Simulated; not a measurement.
# Sr2F2Cr2, r2SCAN0: a self-consistent calculation at fixed positions

Program: an electronic-structure code (development build), plane waves with its own PAW datasets. The cell is a known structure type with other elements put in, then strained and with its atoms displaced. It was generated, and needn't be a real material.

## Input

Lengths are in Å, energies in eV and positions fractional. Keys for the starting density, mixing and convergence are left out.

```yaml
crystal:
  lattice:
    - [3.833963, -0.004684, -0.018357]
    - [-0.004684, 3.854429, -0.041084]
    - [-0.030957, -0.069283, 6.323493]
  atoms:
    - { symbol: Sr, position: [0.238819, 0.250492, 0.144951] }
    - { symbol: Sr, position: [0.762694, 0.710558, 0.820154] }
    - { symbol: F, position: [0.758228, 0.236777, 0.004689] }
    - { symbol: F, position: [0.257998, 0.772324, 0.011562] }
    - { symbol: Cr, position: [0.240758, 0.271185, 0.643356], spin: 3.0 }
    - { symbol: Cr, position: [0.681003, 0.766564, 0.322115], spin: -3.0 }
kpoints:
  mp_grid: { grid: [3, 3, 2], shift: [0, 0, 0] }
magnetization:
  spin_polarized: true
scf:
  occupations: { method: fermi_dirac }
hamiltonian:
  pseudopotentials: { kind: paw }
  xc: r2scan0
basis:
  ecutwfc: 500
```

## Result

The hybrid ran on the mesh above. Its free energy and density were then corrected to a 5×5×3 mesh, by adding the change that an r2SCAN run showed between the two meshes.

- Free energy: -15488.9708 eV per cell, -2581.4951 eV per atom (its zero depends on the PAW datasets)
- Valence electrons: 62
- k-points at the start of the run: 10
- Spin: collinear
- Total spin moment of the cell: about 0.9 μB

Electrons near each atom are the smooth valence density's integral over a sphere (radii in Å: Sr 1.40, F 0.96, Cr 1.40). The spheres may overlap, only waves up to 11 Å⁻¹ are summed, and the values aren't ionic charges. The spin moments are the program's own, from other spheres that don't overlap.

| Atom | Electrons | Spin moment, μB |
|---|---|---|
| Sr 1 | 8.77 | -0.01 |
| Sr 2 | 8.45 | 0.11 |
| F 3 | 6.93 | 0.02 |
| F 4 | 6.93 | 0.01 |
| Cr 5 | 13.14 | 4.42 |
| Cr 6 | 13.10 | -4.06 |

Long-wave Fourier components of the smooth valence density, as its integral over the cell times exp(-iG·r), in electrons:

| h k l | d, Å | Re | Im |
|---|---|---|---|
| 0 0 1 | 6.322 | 8.06 | -1.17 |
| 0 1 0 | 3.854 | -0.48 | -0.26 |
| 1 0 0 | 3.834 | -2.99 | -1.06 |
| 0 1 -1 | 3.323 | -7.27 | 3.83 |
| 1 0 -1 | 3.292 | -5.14 | -3.12 |
| 1 0 1 | 3.264 | 8.92 | 5.49 |
| 0 1 1 | 3.259 | 9.46 | -2.53 |
| 0 0 2 | 3.161 | -1.39 | -3.82 |
| 1 -1 0 | 2.721 | 13.9 | 5.42 |
| 1 1 0 | 2.714 | -14.9 | -3.94 |
| 1 1 -1 | 2.514 | 17.1 | -0.12 |
| 1 -1 1 | 2.507 | -10.3 | -2.22 |
| 1 -1 -1 | 2.492 | -17.9 | -3.64 |
| 1 1 1 | 2.474 | 11.8 | -0.70 |

This state isn't known to be the ground state. A hybrid can settle in a wrong state on a partly filled d or f shell, so these values are doubtful.
